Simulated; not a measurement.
# Ba2YO6Re, r2SCAN: a self-consistent calculation at fixed positions

Program: an electronic-structure code (development build), plane waves with its own PAW datasets. The cell is strained, with displaced atoms. It was generated, and needn't be a real material.

## Input

Lengths are in Å, energies in eV and positions fractional. Keys for the starting density, mixing and convergence are left out.

```yaml
crystal:
  lattice:
    - [-0.023164, 4.102556, 4.124767]
    - [4.395901, -0.052667, 4.154271]
    - [4.263935, 4.000093, 0.079299]
  atoms:
    - { symbol: Ba, position: [0.244665, 0.247797, 0.264227] }
    - { symbol: Ba, position: [0.753324, 0.750617, 0.74739] }
    - { symbol: "Y", position: [0.504587, 0.50735, 0.496114] }
    - { symbol: O, position: [0.750405, 0.258577, 0.248474] }
    - { symbol: O, position: [0.242751, 0.762205, 0.255387] }
    - { symbol: O, position: [0.243283, 0.750808, 0.759072] }
    - { symbol: O, position: [0.750399, 0.254189, 0.748604] }
    - { symbol: O, position: [0.25446, 0.252393, 0.747687] }
    - { symbol: O, position: [0.747734, 0.748464, 0.247211] }
    - { symbol: Re, position: [0.997216, 0.001382, 0.995526] }
kpoints:
  mp_grid: { grid: [4, 4, 4], shift: [0.5, 0.5, 0.5] }
magnetization:
  spin_polarized: false
scf:
  occupations: { method: fermi_dirac, width: 0.0446 }
  lower_state_search: "off"
hamiltonian:
  pseudopotentials: { kind: paw }
  xc: r2scan
basis:
  ecutwfc: 500
```

## Result

- Free energy: -30091.8176 eV per cell, -3009.1818 eV per atom (its zero depends on the PAW datasets)
- Energy extrapolated to zero smearing: -30091.7967 eV per cell
- Valence electrons: 82
- k-points at the start of the run: 32
- Spin: not polarised

Electrons near each atom are the smooth valence density's integral over a sphere (radii in Å: Ba 1.40, Y 1.40, O 0.95, Re 1.40). The spheres may overlap, only waves up to 11 Å⁻¹ are summed, and the values aren't ionic charges.

| Atom | Electrons |
|---|---|
| Ba 1 | 7.37 |
| Ba 2 | 7.37 |
| Y 3 | 9.80 |
| O 4 | 5.68 |
| O 5 | 5.74 |
| O 6 | 5.69 |
| O 7 | 5.76 |
| O 8 | 5.72 |
| O 9 | 5.77 |
| Re 10 | 13.61 |

Long-wave Fourier components of the smooth valence density, as its integral over the cell times exp(-iG·r), in electrons:

| h k l | d, Å | Re | Im |
|---|---|---|---|
| 0 1 0 | 4.890 | 3.47 | 0.24 |
| 1 0 0 | 4.850 | 4.09 | 0.43 |
| 1 1 1 | 4.814 | 2.88 | 0.77 |
| 0 0 1 | 4.694 | 2.90 | 0.12 |
| 0 1 1 | 4.338 | 17.4 | 0.44 |
| 1 1 0 | 4.099 | 17.3 | -0.88 |
| 1 0 1 | 4.075 | 17.3 | 0.73 |
| 1 -1 0 | 3.027 | 11.4 | -0.85 |
| 1 2 1 | 3.019 | 11.2 | -0.75 |
| 1 0 -1 | 2.941 | 10.6 | 0.04 |
| 1 1 2 | 2.917 | 10.5 | 1.18 |
| 2 1 1 | 2.909 | 10.5 | -0.04 |
| 0 1 -1 | 2.872 | 10.1 | 0.07 |
| 0 2 1 | 2.630 | 3.06 | 0.32 |

This state isn't known to be the ground state.
